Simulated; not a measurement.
# Sn2SNi3, a composed functional: a self-consistent calculation at fixed positions

Program: an electronic-structure code (development build), plane waves with its own PAW datasets. The cell is a crystal's, with a point defect. It was generated, and needn't be a real material.

## Input

Lengths are in Å, energies in eV and positions fractional. Keys for the starting density, mixing and convergence are left out.

```yaml
crystal:
  lattice:
    - [2.82405, 1.521726, 4.500344]
    - [-2.658482, 1.573275, 4.379025]
    - [0.127427, -3.205126, 4.479174]
  atoms:
    - { symbol: Sn, position: [0.4983, 0.479503, 0.508964] }
    - { symbol: S, position: [0.202622, 0.256145, 0.228754] }
    - { symbol: Ni, position: [0.487356, 0.489875, 0.9734] }
    - { symbol: Ni, position: [0.013481, 0.485301, 0.493685] }
    - { symbol: Ni, position: [0.523141, 0.997419, 0.517615] }
    - { symbol: Sn, position: [0.004598, 0.014511, 0.983794] }
kpoints:
  mp_grid: { grid: [4, 4, 4], shift: [0.5, 0.5, 0.5] }
magnetization:
  spin_polarized: false
scf:
  occupations: { method: fermi_dirac }
  lower_state_search: "off"
hamiltonian:
  pseudopotentials: { kind: paw }
  xc: { exchange: { pbe: 0.28, rpbe: 0.72 }, correlation: pbe }
total_charge: 1
basis:
  ecutwfc: 420
```

## Result

- Free energy: -30505.7840 eV per cell, -5084.2973 eV per atom (its zero depends on the PAW datasets)
- Energy extrapolated to zero smearing: -30505.6917 eV per cell
- Valence electrons: 87
- k-points at the start of the run: 32
- Spin: not polarised

Electrons near each atom are the smooth valence density's integral over a sphere (radii in Å: Sn 1.40, S 1.32, Ni 1.38). The spheres may overlap, only waves up to 11 Å⁻¹ are summed, and the values aren't ionic charges.

| Atom | Electrons |
|---|---|
| Sn 1 | 12.11 |
| S 2 | 5.84 |
| Ni 3 | 17.85 |
| Ni 4 | 17.98 |
| Ni 5 | 17.48 |
| Sn 6 | 12.04 |

Long-wave Fourier components of the smooth valence density, as its integral over the cell times exp(-iG·r), in electrons:

| h k l | d, Å | Re | Im |
|---|---|---|---|
| 0 0 1 | 4.499 | -15.3 | 1.35 |
| 1 0 0 | 4.483 | -14.4 | -4.64 |
| 1 1 1 | 4.449 | 44.2 | 4.48 |
| 0 1 0 | 4.439 | -15.6 | -8.58 |
| 1 0 1 | 3.976 | 1.17 | -8.22 |
| 1 1 0 | 3.842 | 0.71 | 3.22 |
| 0 1 1 | 3.795 | 1.07 | 0.42 |
| 0 1 -1 | 2.764 | 4.05 | -0.01 |
| 2 1 1 | 2.762 | 5.63 | 1.14 |
| 1 1 2 | 2.752 | 3.22 | 11.2 |
| 1 -1 0 | 2.739 | 4.26 | 4.91 |
| 1 0 -1 | 2.721 | 4.04 | 2.23 |
| 1 2 1 | 2.679 | 4.21 | -8.07 |
| 1 0 2 | 2.387 | -11.1 | 2.53 |

This state isn't known to be the ground state.
